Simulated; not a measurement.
# Gd2Pd2K2O6, a composed functional +U: a self-consistent calculation at fixed positions

Program: an electronic-structure code (development build), plane waves with its own PAW datasets. The cell is disordered. It was generated, and needn't be a real material.

## Input

Lengths are in Å, energies in eV and positions fractional. Keys for the starting density, mixing and convergence are left out.

```yaml
crystal:
  lattice:
    - [6.678931, 0.177295, 0.330188]
    - [-0.534944, 5.543736, -0.991857]
    - [1.462667, -0.057545, 5.631081]
  atoms:
    - { symbol: Gd, position: [0.024527, 0.456015, 0.533029] }
    - { symbol: Gd, position: [0.420624, 0.544715, 0.802099] }
    - { symbol: Pd, position: [0.267319, 0.036666, 0.088033] }
    - { symbol: Pd, position: [0.683048, 0.121782, 0.728488] }
    - { symbol: K, position: [0.716392, 0.69318, 0.184742] }
    - { symbol: K, position: [0.286057, 0.984433, 0.571033] }
    - { symbol: O, position: [0.975978, 0.22714, 0.873393] }
    - { symbol: O, position: [0.689764, 0.353006, 0.420782] }
    - { symbol: O, position: [0.079698, 0.752456, 0.900652] }
    - { symbol: O, position: [0.1146, 0.352714, 0.074023] }
    - { symbol: O, position: [0.403491, 0.33771, 0.346434] }
    - { symbol: O, position: [0.869274, 0.157619, 0.211518] }
kpoints:
  mp_grid: { grid: [3, 3, 4], shift: [0.0, 0.0, 0.0] }
magnetization:
  spin_polarized: false
scf:
  occupations: { method: cold, width: 0.0712 }
hamiltonian:
  pseudopotentials: { kind: paw }
  xc: { exchange: { pbe: 0.86, rpw86: 0.14 }, correlation: lyp }
  hubbard:
    projectors: all-electron-ortho-atomic
    sites:
      - { species: Gd, l: f, u_eff: 2.34 }
      - { species: Pd, l: d, u_eff: 1.45 }
basis:
  ecutwfc: 420
```

## Result

- Free energy: -39092.0046 eV per cell, -3257.6671 eV per atom (its zero depends on the PAW datasets)
- Energy extrapolated to zero smearing: -39092.0073 eV per cell
- Valence electrons: 126
- k-points at the start of the run: 19
- Spin: not polarised

Electrons near each atom are the smooth valence density's integral over a sphere (radii in Å: Gd 1.40, Pd 1.40, K 1.40, O 0.95). The spheres may overlap, only waves up to 11 Å⁻¹ are summed, and the values aren't ionic charges.

| Atom | Electrons |
|---|---|
| Gd 1 | 15.83 |
| Gd 2 | 15.85 |
| Pd 3 | 17.18 |
| Pd 4 | 17.15 |
| K 5 | 7.90 |
| K 6 | 8.03 |
| O 7 | 5.45 |
| O 8 | 5.46 |
| O 9 | 5.53 |
| O 10 | 5.49 |
| O 11 | 5.48 |
| O 12 | 5.35 |

Eigenvalues of the Hubbard occupation matrices (for one spin):

- Gd 1 4f: 0.01 0.01 0.02 0.80 0.97 0.99 0.99
- Gd 2 4f: 0.00 0.01 0.01 0.88 0.97 0.98 0.99
- Pd 3 4d: 0.75 0.93 0.96 0.97 0.99
- Pd 4 4d: 0.92 0.93 0.96 0.97 0.98

Long-wave Fourier components of the smooth valence density, as its integral over the cell times exp(-iG·r), in electrons:

| h k l | d, Å | Re | Im |
|---|---|---|---|
| 1 0 0 | 6.383 | 1.89 | -10.6 |
| 0 1 0 | 5.538 | -2.80 | -25.0 |
| 0 0 1 | 5.452 | 4.61 | 13.0 |
| 1 0 1 | 4.907 | -3.49 | -19.8 |
| 0 1 -1 | 4.315 | 15.5 | 11.4 |
| 1 -1 0 | 4.220 | -11.2 | 2.96 |
| 1 1 0 | 4.147 | 2.42 | -6.66 |
| 1 -1 1 | 4.062 | 1.21 | -16.7 |
| 1 0 -1 | 3.656 | 2.47 | -5.02 |
| 0 1 1 | 3.563 | 13.2 | 3.50 |
| 1 1 1 | 3.377 | -12.2 | 8.83 |
| 1 1 -1 | 3.229 | 22.4 | -24.2 |
| 2 0 0 | 3.192 | -7.67 | -1.70 |
| 2 0 1 | 3.186 | -2.31 | 15.4 |

This state isn't known to be the ground state.
